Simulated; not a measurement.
# CrF6Mg, PBE: a self-consistent calculation at fixed positions

Program: an electronic-structure code (development build), plane waves with its own PAW datasets. The cell matches entry 1525281 of the Crystallography Open Database, at 1.045 times its volume per atom.

## Input

Lengths are in Å, energies in eV and positions fractional. Keys for the starting density, mixing and convergence are left out.

```yaml
crystal:
  lattice:
    - [5.166426, 0.0, 0.0]
    - [-2.583213, 4.474261, 0.0]
    - [0.0, -2.982837, 4.445907]
  atoms:
    - { symbol: Cr, position: [0.0, 0.0, 0.0] }
    - { symbol: F, position: [0.245, 0.9, 0.76] }
    - { symbol: F, position: [0.86, 0.105, 0.76] }
    - { symbol: F, position: [0.655, 0.515, 0.76] }
    - { symbol: F, position: [0.755, 0.1, 0.24] }
    - { symbol: F, position: [0.14, 0.895, 0.24] }
    - { symbol: F, position: [0.345, 0.485, 0.24] }
    - { symbol: Mg, position: [0.5, 0.0, 0.5] }
kpoints:
  mp_grid: { grid: [4, 5, 4], shift: [0.5, 0.0, 0.5] }
magnetization:
  spin_polarized: false
scf:
  occupations: { method: fermi_dirac }
  lower_state_search: "off"
hamiltonian:
  pseudopotentials: { kind: paw }
  xc: pbe
basis:
  ecutwfc: 420
```

## Result

- Free energy: -10157.1891 eV per cell, -1269.6486 eV per atom (its zero depends on the PAW datasets)
- Energy extrapolated to zero smearing: -10157.0069 eV per cell
- Valence electrons: 66
- k-points at the start of the run: 40
- Spin: not polarised

Electrons near each atom are the smooth valence density's integral over a sphere (radii in Å: Cr 1.40, F 0.96, Mg 1.40). The spheres may overlap, only waves up to 11 Å⁻¹ are summed, and the values aren't ionic charges.

| Atom | Electrons |
|---|---|
| Cr 1 | 14.50 |
| F 2 | 6.71 |
| F 3 | 6.71 |
| F 4 | 6.71 |
| F 5 | 6.71 |
| F 6 | 6.71 |
| F 7 | 6.71 |
| Mg 8 | 9.79 |

Long-wave Fourier components of the smooth valence density, as its integral over the cell times exp(-iG·r), in electrons:

| h k l | d, Å | Re | Im |
|---|---|---|---|
| 0 0 1 | 4.446 | 5.32 | 0.00 |
| 0 1 -1 | 4.242 | 4.18 | 0.00 |
| 1 0 0 | 4.242 | 4.18 | 0.00 |
| 1 -1 0 | 4.242 | 4.18 | 0.00 |
| 0 1 0 | 3.716 | 25.0 | 0.00 |
| 1 0 -1 | 3.716 | 25.0 | 0.00 |
| 1 -1 1 | 3.716 | 25.0 | 0.00 |
| 1 0 1 | 2.674 | 9.09 | 0.00 |
| 1 -1 -1 | 2.674 | 9.09 | 0.00 |
| 0 1 -2 | 2.674 | 9.09 | 0.00 |
| 1 1 -1 | 2.583 | 1.74 | 0.00 |
| 1 -2 1 | 2.583 | 1.74 | 0.00 |
| 2 -1 0 | 2.583 | 1.74 | 0.00 |
| 0 1 1 | 2.291 | 0.92 | 0.00 |

This state isn't known to be the ground state.
